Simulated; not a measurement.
# Pt7Au4Sm3, PBE: a self-consistent calculation at fixed positions

Program: an electronic-structure code (development build), plane waves with its own PAW datasets. The cell is a known structure type with other elements put in, at an estimated volume. It was generated, and needn't be a real material.

## Input

Lengths are in Å, energies in eV and positions fractional. Keys for the starting density, mixing and convergence are left out.

```yaml
crystal:
  lattice:
    - [0.0, 4.131297, 0.0]
    - [7.929362, -2.065648, 0.0]
    - [-1.680976, 2.065648, -7.782547]
  atoms:
    - { symbol: Pt, position: [0.01438, 0.70719, 0.67843] }
    - { symbol: Pt, position: [0.98562, 0.29281, 0.32157] }
    - { symbol: Au, position: [0.17082, 0.31664, 0.975] }
    - { symbol: Au, position: [0.82918, 0.68336, 0.025] }
    - { symbol: Pt, position: [0.37646, 0.59916, 0.84624] }
    - { symbol: Pt, position: [0.62354, 0.40084, 0.15376] }
    - { symbol: Sm, position: [0.17458, 0.66246, 0.3133] }
    - { symbol: Sm, position: [0.82542, 0.33754, 0.6867] }
    - { symbol: Pt, position: [0.5, 0.5, 0.5] }
    - { symbol: Sm, position: [0.5, 0.0, 0.0] }
    - { symbol: Au, position: [0.36204, 0.13328, 0.4092] }
    - { symbol: Au, position: [0.63796, 0.86672, 0.5908] }
    - { symbol: Pt, position: [0.16957, 0.06637, 0.72723] }
    - { symbol: Pt, position: [0.83043, 0.93363, 0.27277] }
kpoints:
  mp_grid: { grid: [5, 3, 3], shift: [0.0, 0.0, 0.0] }
magnetization:
  spin_polarized: false
scf:
  occupations: { method: fermi_dirac }
  lower_state_search: "off"
hamiltonian:
  pseudopotentials: { kind: paw }
  xc: pbe
basis:
  ecutwfc: 420
```

## Result

- Free energy: -164985.2021 eV per cell, -11784.6573 eV per atom (its zero depends on the PAW datasets)
- Energy extrapolated to zero smearing: -164983.9534 eV per cell
- Valence electrons: 250
- k-points at the start of the run: 23
- Spin: not polarised

Electrons near each atom are the smooth valence density's integral over a sphere (radii in Å: Pt 1.40, Au 1.40, Sm 1.40). The spheres may overlap, only waves up to 11 Å⁻¹ are summed, and the values aren't ionic charges.

| Atom | Electrons |
|---|---|
| Pt 1 | 17.20 |
| Pt 2 | 17.20 |
| Au 3 | 18.24 |
| Au 4 | 18.24 |
| Pt 5 | 17.26 |
| Pt 6 | 17.26 |
| Sm 7 | 13.81 |
| Sm 8 | 13.81 |
| Pt 9 | 17.10 |
| Sm 10 | 13.65 |
| Au 11 | 18.08 |
| Au 12 | 18.08 |
| Pt 13 | 17.16 |
| Pt 14 | 17.16 |

Long-wave Fourier components of the smooth valence density, as its integral over the cell times exp(-iG·r), in electrons:

| h k l | d, Å | Re | Im |
|---|---|---|---|
| 0 0 1 | 7.782 | -8.57 | 0.00 |
| 0 1 0 | 7.751 | -13.5 | 0.00 |
| 0 1 -1 | 6.183 | 4.75 | 0.00 |
| 0 1 1 | 4.990 | -29.1 | 0.00 |
| 1 -1 1 | 3.918 | 1.43 | 0.00 |
| 1 0 0 | 3.918 | 1.43 | 0.00 |
| 0 0 2 | 3.891 | -3.71 | 0.00 |
| 0 2 0 | 3.875 | -4.04 | 0.00 |
| 1 -1 0 | 3.817 | 18.2 | 0.00 |
| 1 0 1 | 3.817 | 18.2 | 0.00 |
| 0 1 -2 | 3.816 | -25.1 | 0.00 |
| 0 2 -1 | 3.804 | -18.7 | 0.00 |
| 1 0 -1 | 3.250 | -10.1 | 0.00 |
| 1 -1 2 | 3.250 | -10.1 | 0.00 |

This state isn't known to be the ground state.
